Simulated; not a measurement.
# Cu4S6Sn2, PBE: a self-consistent calculation at fixed positions

Program: an electronic-structure code (development build), plane waves with its own PAW datasets. The cell is a slab in vacuum. It was generated, and needn't be a real material.

## Input

Lengths are in Å, energies in eV and positions fractional. Keys for the starting density, mixing and convergence are left out.

```yaml
crystal:
  lattice:
    - [6.617538, 0.0, 0.0]
    - [2.074915, 6.233803, 0.0]
    - [0.0, 0.0, 20.89353122]
  atoms:
    - { symbol: Cu, position: [0.508718, 0.469532, 0.4962452] }
    - { symbol: Cu, position: [0.045816, 0.950378, 0.50790826] }
    - { symbol: Cu, position: [0.027034, 0.493887, 0.41074764] }
    - { symbol: Cu, position: [0.515751, 0.974792, 0.59496459] }
    - { symbol: S, position: [0.90577, 0.855129, 0.39807996] }
    - { symbol: S, position: [0.458843, 0.340956, 0.60192004] }
    - { symbol: S, position: [0.366357, 0.846033, 0.50417921] }
    - { symbol: S, position: [0.877406, 0.346291, 0.50175272] }
    - { symbol: S, position: [0.858154, 0.886987, 0.58780312] }
    - { symbol: S, position: [0.383093, 0.357105, 0.43155143] }
    - { symbol: Sn, position: [0.003995, 0.496478, 0.59172709] }
    - { symbol: Sn, position: [0.51086, 0.006173, 0.42136043] }
kpoints:
  mp_grid: { grid: [3, 3, 1], shift: [0.0, 0.0, 0.0] }
magnetization:
  spin_polarized: false
scf:
  occupations: { method: fermi_dirac }
hamiltonian:
  pseudopotentials: { kind: paw }
  xc: pbe
basis:
  ecutwfc: 420
efield:
  axis: 3
  dipole_correction: true
```

## Result

- Free energy: -43960.1890 eV per cell, -3663.3491 eV per atom (its zero depends on the PAW datasets)
- Energy extrapolated to zero smearing: -43960.0963 eV per cell
- Valence electrons: 140
- k-points at the start of the run: 5
- Spin: not polarised

Electrons near each atom are the smooth valence density's integral over a sphere (radii in Å: Cu 1.40, S 1.32, Sn 1.40). The spheres may overlap, only waves up to 11 Å⁻¹ are summed, and the values aren't ionic charges.

| Atom | Electrons |
|---|---|
| Cu 1 | 19.21 |
| Cu 2 | 18.89 |
| Cu 3 | 18.43 |
| Cu 4 | 18.54 |
| S 5 | 5.22 |
| S 6 | 5.16 |
| S 7 | 5.64 |
| S 8 | 5.37 |
| S 9 | 5.45 |
| S 10 | 6.03 |
| Sn 11 | 12.16 |
| Sn 12 | 12.42 |

Long-wave Fourier components of the smooth valence density, as its integral over the cell times exp(-iG·r), in electrons:

| h k l | d, Å | Re | Im |
|---|---|---|---|
| 0 0 1 | 20.893 | -125 | 2.90 |
| 0 0 2 | 10.447 | 84.9 | -3.72 |
| 0 0 3 | 6.965 | -36.6 | 1.73 |
| 1 0 0 | 6.279 | -1.79 | -2.90 |
| 0 1 0 | 6.234 | 0.26 | 2.50 |
| 1 0 1 | 6.013 | -0.72 | -4.62 |
| 1 0 -1 | 6.013 | 4.55 | 11.4 |
| 0 1 1 | 5.974 | -0.87 | 6.03 |
| 0 1 -1 | 5.974 | 0.73 | -10.3 |
| 1 0 2 | 5.382 | 2.42 | 7.39 |
| 1 0 -2 | 5.382 | -6.78 | -16.4 |
| 0 1 2 | 5.353 | 1.78 | -13.0 |
| 0 1 -2 | 5.353 | -2.54 | 15.5 |
| 1 1 0 | 5.348 | -19.3 | 14.8 |

This state isn't known to be the ground state.
